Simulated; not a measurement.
# Na2V2F4O4, a composed functional: a self-consistent calculation at fixed positions

Program: an electronic-structure code (development build), plane waves with its own PAW datasets. The cell matches entry 1000373 of the Crystallography Open Database, at 0.988 times its volume per atom.

## Input

Lengths are in Å, energies in eV and positions fractional. Keys for the starting density, mixing and convergence are left out.

```yaml
crystal:
  lattice:
    - [6.37280193, 0.0, 0.0]
    - [0.0, 3.57530223, 0.0]
    - [-2.49343967, 0.0, 6.74427484]
  atoms:
    - { symbol: Na, position: [0.6349, 0.7429, 0.2086] }
    - { symbol: Na, position: [0.3651, 0.2429, 0.7914] }
    - { symbol: V, position: [0.1387, 0.25, 0.2157] }
    - { symbol: V, position: [0.8613, 0.75, 0.7843] }
    - { symbol: F, position: [0.6214, 0.7366, 0.8816] }
    - { symbol: F, position: [0.3786, 0.2366, 0.1184] }
    - { symbol: F, position: [0.1391, 0.7272, 0.7577] }
    - { symbol: F, position: [0.8609, 0.2272, 0.2423] }
    - { symbol: O, position: [0.9052, 0.2321, 0.8573] }
    - { symbol: O, position: [0.0948, 0.7321, 0.1427] }
    - { symbol: O, position: [0.7135, 0.7521, 0.5572] }
    - { symbol: O, position: [0.2865, 0.2521, 0.4428] }
kpoints:
  mp_grid: { grid: [3, 5, 3], shift: [0.0, 0.5, 0.0] }
magnetization:
  spin_polarized: false
scf:
  occupations: { method: methfessel_paxton, width: 0.0133 }
  lower_state_search: "off"
hamiltonian:
  pseudopotentials: { kind: paw }
  xc:
    exchange: { pbe: { weight: 1.0, kappa: 1.247, mu: 0.1375 } }
    correlation: lda
basis:
  ecutwfc: 420
```

## Result

- Free energy: -14329.3382 eV per cell, -1194.1115 eV per atom (its zero depends on the PAW datasets)
- Energy extrapolated to zero smearing: -14329.3382 eV per cell
- Valence electrons: 96
- k-points at the start of the run: 15
- Spin: not polarised

Electrons near each atom are the smooth valence density's integral over a sphere (radii in Å: Na 1.40, V 1.40, F 0.96, O 0.95). The spheres may overlap, only waves up to 11 Å⁻¹ are summed, and the values aren't ionic charges.

| Atom | Electrons |
|---|---|
| Na 1 | 8.38 |
| Na 2 | 8.38 |
| V 3 | 14.43 |
| V 4 | 14.43 |
| F 5 | 6.76 |
| F 6 | 6.76 |
| F 7 | 6.75 |
| F 8 | 6.75 |
| O 9 | 5.74 |
| O 10 | 5.74 |
| O 11 | 5.74 |
| O 12 | 5.74 |

Long-wave Fourier components of the smooth valence density, as its integral over the cell times exp(-iG·r), in electrons:

| h k l | d, Å | Re | Im |
|---|---|---|---|
| 0 0 1 | 6.744 | 16.1 | 0.00 |
| 1 0 0 | 5.977 | 9.36 | 0.00 |
| 1 0 -1 | 5.524 | 11.3 | 0.00 |
| 1 0 1 | 3.858 | -6.47 | 0.00 |
| 1 0 -2 | 3.502 | -7.30 | 0.00 |
| 0 0 2 | 3.372 | -33.5 | 0.00 |
| 2 0 -1 | 3.170 | 24.9 | 0.00 |
| 0 1 1 | 3.159 | -18.1 | -0.78 |
| 0 1 -1 | 3.159 | 18.1 | 0.78 |
| 1 1 0 | 3.068 | -25.6 | 0.85 |
| 1 -1 0 | 3.068 | 25.6 | 0.85 |
| 1 1 -1 | 3.002 | 14.7 | -0.01 |
| 1 -1 -1 | 3.002 | -14.7 | -0.01 |
| 2 0 0 | 2.989 | -10.6 | 0.00 |

This state isn't known to be the ground state.
